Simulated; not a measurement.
# S7KP2Na, PBE: a self-consistent calculation at fixed positions

Program: an electronic-structure code (development build), plane waves with its own PAW datasets. The cell is a known structure type with other elements put in, at an estimated volume. It was generated, and needn't be a real material.

## Input

Lengths are in Å, energies in eV and positions fractional. Keys for the starting density, mixing and convergence are left out.

```yaml
crystal:
  lattice:
    - [4.350603, 4.956116, 0.0]
    - [4.350603, -4.956116, 0.0]
    - [0.972142, 0.0, -6.203744]
  atoms:
    - { symbol: S, position: [0.7083, 0.6281, 0.296] }
    - { symbol: S, position: [0.3719, 0.2917, 0.704] }
    - { symbol: S, position: [0.8905, 0.5137, 0.824] }
    - { symbol: S, position: [0.4863, 0.1095, 0.176] }
    - { symbol: K, position: [0.916, 0.084, 0.5] }
    - { symbol: P, position: [0.9627, 0.6395, 0.0868] }
    - { symbol: P, position: [0.3605, 0.0373, 0.9132] }
    - { symbol: Na, position: [0.5, 0.5, 0.0] }
    - { symbol: S, position: [0.0375, 0.9625, 0.0] }
    - { symbol: S, position: [0.1772, 0.5294, 0.2538] }
    - { symbol: S, position: [0.4706, 0.8228, 0.7462] }
kpoints:
  mp_grid: { grid: [3, 3, 3], shift: [0.0, 0.0, 0.0] }
magnetization:
  spin_polarized: false
scf:
  occupations: { method: fermi_dirac }
  lower_state_search: "off"
hamiltonian:
  pseudopotentials: { kind: paw }
  xc: pbe
basis:
  ecutwfc: 420
```

## Result

- Free energy: -10853.7878 eV per cell, -986.7080 eV per atom (its zero depends on the PAW datasets)
- Energy extrapolated to zero smearing: -10853.6313 eV per cell
- Valence electrons: 70
- k-points at the start of the run: 10
- Spin: not polarised

Electrons near each atom are the smooth valence density's integral over a sphere (radii in Å: S 1.32, K 1.40, P 1.39, Na 1.40). The spheres may overlap, only waves up to 11 Å⁻¹ are summed, and the values aren't ionic charges.

| Atom | Electrons |
|---|---|
| S 1 | 5.39 |
| S 2 | 5.39 |
| S 3 | 5.39 |
| S 4 | 5.39 |
| K 5 | 7.80 |
| P 6 | 5.71 |
| P 7 | 5.71 |
| Na 8 | 8.60 |
| S 9 | 5.51 |
| S 10 | 5.40 |
| S 11 | 5.40 |

Long-wave Fourier components of the smooth valence density, as its integral over the cell times exp(-iG·r), in electrons:

| h k l | d, Å | Re | Im |
|---|---|---|---|
| 0 1 0 | 6.494 | -4.16 | 0.90 |
| 1 0 0 | 6.494 | -4.16 | -0.90 |
| 0 0 1 | 6.204 | 13.5 | 0.00 |
| 1 -1 0 | 4.956 | 8.21 | -5.25 |
| 0 1 1 | 4.773 | -5.02 | 8.71 |
| 1 0 1 | 4.773 | -5.02 | -8.71 |
| 1 1 0 | 4.298 | 0.26 | 0.00 |
| 0 1 -1 | 4.245 | -10.3 | 1.13 |
| 1 0 -1 | 4.245 | -10.3 | -1.13 |
| 1 -1 1 | 3.872 | 1.60 | -12.2 |
| 1 -1 -1 | 3.872 | 1.60 | -12.2 |
| 1 1 1 | 3.821 | 6.02 | 0.00 |
| 1 1 -1 | 3.302 | -4.45 | 0.00 |
| 0 2 0 | 3.247 | 15.2 | -9.66 |

This state isn't known to be the ground state.
